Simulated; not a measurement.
# Sr4N2CTl3, PBE: a self-consistent calculation at fixed positions

Program: an electronic-structure code (development build), plane waves with its own PAW datasets. The cell is a stack of two films. It was generated, and needn't be a real material.

## Input

Lengths are in Å, energies in eV and positions fractional. Keys for the starting density, mixing and convergence are left out.

```yaml
crystal:
  lattice:
    - [5.897083, -0.078201, 0.000432]
    - [-0.055838, 3.951175, 0.051765]
    - [0.000989, 0.165973, 12.803517]
  atoms:
    - { symbol: Sr, position: [0.239173, 0.09658, 0.122197] }
    - { symbol: "N", position: [0.943925, 0.603274, 0.077603] }
    - { symbol: "N", position: [0.514322, 0.592103, 0.164181] }
    - { symbol: C, position: [0.735093, 0.624981, 0.115673] }
    - { symbol: Sr, position: [0.340059, 0.307456, 0.394771] }
    - { symbol: Sr, position: [0.817963, 0.3109, 0.610484] }
    - { symbol: Sr, position: [0.328895, 0.306832, 0.848066] }
    - { symbol: Tl, position: [0.818258, 0.828311, 0.38523] }
    - { symbol: Tl, position: [0.319652, 0.785908, 0.619474] }
    - { symbol: Tl, position: [0.810841, 0.810791, 0.84234] }
kpoints:
  mp_grid: { grid: [3, 5, 2], shift: [0.0, 0.5, 0.5] }
magnetization:
  spin_polarized: false
scf:
  occupations: { method: fermi_dirac }
  lower_state_search: "off"
hamiltonian:
  pseudopotentials: { kind: paw }
  xc: pbe
basis:
  ecutwfc: 420
```

## Result

- Free energy: -49529.9525 eV per cell, -4952.9952 eV per atom (its zero depends on the PAW datasets)
- Energy extrapolated to zero smearing: -49529.8444 eV per cell
- Valence electrons: 93
- k-points at the start of the run: 15
- Spin: not polarised

Electrons near each atom are the smooth valence density's integral over a sphere (radii in Å: Sr 1.40, N 1.02, C 1.06, Tl 1.40). The spheres may overlap, only waves up to 11 Å⁻¹ are summed, and the values aren't ionic charges.

| Atom | Electrons |
|---|---|
| Sr 1 | 8.03 |
| N 2 | 5.02 |
| N 3 | 4.87 |
| C 4 | 4.29 |
| Sr 5 | 8.02 |
| Sr 6 | 8.02 |
| Sr 7 | 8.01 |
| Tl 8 | 11.27 |
| Tl 9 | 11.31 |
| Tl 10 | 11.26 |

Long-wave Fourier components of the smooth valence density, as its integral over the cell times exp(-iG·r), in electrons:

| h k l | d, Å | Re | Im |
|---|---|---|---|
| 0 0 1 | 12.800 | -4.42 | 3.05 |
| 0 0 2 | 6.400 | -0.41 | -1.87 |
| 1 0 0 | 5.895 | -0.72 | 1.50 |
| 1 0 1 | 5.356 | 2.45 | 0.49 |
| 1 0 -1 | 5.353 | 2.46 | -0.68 |
| 1 0 2 | 4.338 | -6.95 | 1.92 |
| 1 0 -2 | 4.335 | 14.4 | -3.09 |
| 0 0 3 | 4.267 | -8.43 | -9.13 |
| 0 1 0 | 3.949 | -0.67 | 11.1 |
| 0 1 1 | 3.802 | -3.96 | 1.97 |
| 0 1 -1 | 3.746 | -2.16 | -1.69 |
| 1 0 3 | 3.458 | 5.83 | -5.02 |
| 1 0 -3 | 3.455 | 0.92 | 3.87 |
| 0 1 2 | 3.401 | 0.12 | 4.12 |

This state isn't known to be the ground state.
